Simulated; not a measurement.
# Ta2O5, PBE0: a self-consistent calculation at fixed positions

Program: an electronic-structure code (development build), plane waves with its own PAW datasets. The cell is strained, with displaced atoms. It was generated, and needn't be a real material.

## Input

Lengths are in Å, energies in eV and positions fractional. Keys for the starting density, mixing and convergence are left out.

```yaml
crystal:
  lattice:
    - [2.65315877, 2.32596378, -0.05398717]
    - [2.72816448, -2.40936695, 0.04743074]
    - [1.88982246, 0.09082897, -5.55888603]
  atoms:
    - { symbol: Ta, position: [0.19874533, 0.18486406, 0.755108] }
    - { symbol: Ta, position: [0.79551816, 0.78235639, 0.27877397] }
    - { symbol: O, position: [0.36236424, 0.0286598, 0.06876348] }
    - { symbol: O, position: [0.96429014, 0.67103649, 0.93592453] }
    - { symbol: O, position: [0.77627707, 0.39817912, 0.68518002] }
    - { symbol: O, position: [0.58077248, 0.23851027, 0.32303056] }
    - { symbol: O, position: [0.20678415, 0.80330141, 0.50184577] }
kpoints:
  mp_grid: { grid: [3, 3, 2], shift: [0, 0, 0] }
magnetization:
  spin_polarized: false
scf:
  occupations: { method: fermi_dirac }
hamiltonian:
  pseudopotentials: { kind: paw }
  xc: pbe0
basis:
  ecutwfc: 420
```

## Result

The hybrid ran on the mesh above. Its free energy and density were then corrected to a 5×5×3 mesh, by adding the change that a PBE run showed between the two meshes.

- Free energy: -22698.7495 eV per cell, -3242.6785 eV per atom (its zero depends on the PAW datasets)
- Valence electrons: 56
- k-points at the start of the run: 10
- Spin: not polarised

Electrons near each atom are the smooth valence density's integral over a sphere (radii in Å: Ta 1.40, O 0.95). The spheres may overlap, only waves up to 11 Å⁻¹ are summed, and the values aren't ionic charges.

| Atom | Electrons |
|---|---|
| Ta 1 | 11.86 |
| Ta 2 | 11.60 |
| O 3 | 5.80 |
| O 4 | 5.81 |
| O 5 | 6.00 |
| O 6 | 5.92 |
| O 7 | 5.81 |

Long-wave Fourier components of the smooth valence density, as its integral over the cell times exp(-iG·r), in electrons:

| h k l | d, Å | Re | Im |
|---|---|---|---|
| 0 0 1 | 5.553 | -1.45 | 0.18 |
| 0 1 0 | 3.542 | 5.06 | 0.72 |
| 1 0 0 | 3.392 | 3.76 | -0.14 |
| 0 1 1 | 3.289 | 11.2 | -4.87 |
| 1 0 1 | 3.277 | 10.4 | 5.83 |
| 0 0 2 | 2.776 | -6.64 | 2.46 |
| 0 1 -1 | 2.755 | -5.92 | 5.40 |
| 1 1 1 | 2.663 | 0.17 | 1.14 |
| 1 0 -1 | 2.621 | -5.48 | -8.51 |
| 1 1 0 | 2.545 | -6.52 | -0.78 |
| 1 0 2 | 2.468 | -2.40 | -6.85 |
| 0 1 2 | 2.425 | -1.45 | 8.38 |
| 1 -1 0 | 2.365 | -1.42 | -15.5 |
| 1 1 2 | 2.280 | -4.23 | 0.15 |

This state isn't known to be the ground state.
